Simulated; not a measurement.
# IrMn, PBE +U with spin-orbit coupling: a self-consistent calculation at fixed positions

Program: an electronic-structure code (development build), plane waves with its own PAW datasets. The cell is a known structure type with other elements put in, then strained and with its atoms displaced. It was generated, and needn't be a real material.

## Input

Lengths are in Å, energies in eV and positions fractional. Keys for the starting density, mixing and convergence are left out.

```yaml
crystal:
  lattice:
    - [3.090505, 0.009245, -0.038139]
    - [0.009245, 3.166275, -0.01031]
    - [-0.038139, -0.01031, 3.015419]
  atoms:
    - { symbol: Ir, position: [0.494597, 0.51583, 0.50682], spin: 1, spin_axis: [0.99992, 0.00299, -0.01234] }
    - { symbol: Mn, position: [0.999123, 0.014371, 0.03147], spin: 4.5, spin_axis: [0.99992, 0.00299, -0.01234] }
kpoints:
  mp_grid: { grid: [6, 6, 6], shift: [0.5, 0.5, 0.0] }
magnetization:
  noncollinear: true
  spin_orbit: true
scf:
  occupations: { method: fermi_dirac }
hamiltonian:
  pseudopotentials: { kind: paw_fr }
  xc: pbe
  hubbard:
    projectors: all-electron-ortho-atomic
    sites:
      - { species: Ir, l: d, u_eff: 3.7 }
      - { species: Mn, l: d, u_eff: 6.79 }
basis:
  ecutwfc: 420
```

## Result

- Free energy: -15861.5384 eV per cell, -7930.7692 eV per atom (its zero depends on the PAW datasets)
- Energy extrapolated to zero smearing: -15861.5177 eV per cell
- Valence electrons: 32
- k-points at the start of the run: 216
- Spin: spinor wavefunctions
- Total spin moment of the cell: about (0.5, 0.1, -4.5) μB

Electrons near each atom are the smooth valence density's integral over a sphere (radii in Å: Ir 1.40, Mn 1.40). The spheres may overlap, only waves up to 11 Å⁻¹ are summed, and the values aren't ionic charges. The spin moments are the program's own, under a smooth weight round each atom that overlaps its neighbours', so an atom can show some of a neighbour's spin and they needn't add up to the total.

| Atom | Electrons | Spin moment (x, y, z), μB |
|---|---|---|
| Ir 1 | 16.11 | 0.01, 0.00, -0.05 |
| Mn 2 | 14.37 | 0.49, 0.09, -4.13 |

Eigenvalues of the Hubbard occupation matrices (spin and orbital together):

- Ir 1 5d: 0.73 0.74 0.77 0.79 0.88 0.90 0.93 0.93 0.93 0.93
- Mn 2 3d: 0.04 0.04 0.07 0.07 0.08 0.98 0.98 0.98 1.00 1.00

Long-wave Fourier components of the smooth valence density, as its integral over the cell times exp(-iG·r), in electrons:

| h k l | d, Å | Re | Im |
|---|---|---|---|
| 0 1 0 | 3.166 | 0.09 | 0.09 |
| 1 0 0 | 3.090 | 0.17 | -0.30 |
| 0 0 1 | 3.015 | 0.07 | -1.61 |
| 1 1 0 | 2.218 | 15.0 | -1.14 |
| 1 -1 0 | 2.205 | 14.9 | 1.68 |
| 0 1 -1 | 2.191 | 14.8 | 0.50 |
| 1 0 -1 | 2.185 | 14.6 | 2.16 |
| 0 1 1 | 2.176 | 14.3 | -3.24 |
| 1 0 1 | 2.131 | 14.2 | -1.58 |
| 1 1 -1 | 1.806 | 2.04 | 0.86 |
| 1 -1 -1 | 1.791 | 1.89 | 1.13 |
| 1 -1 1 | 1.769 | 2.12 | -1.07 |
| 1 1 1 | 1.768 | 1.90 | -1.35 |
| 0 2 0 | 1.583 | 8.87 | -1.68 |

This state isn't known to be the ground state.
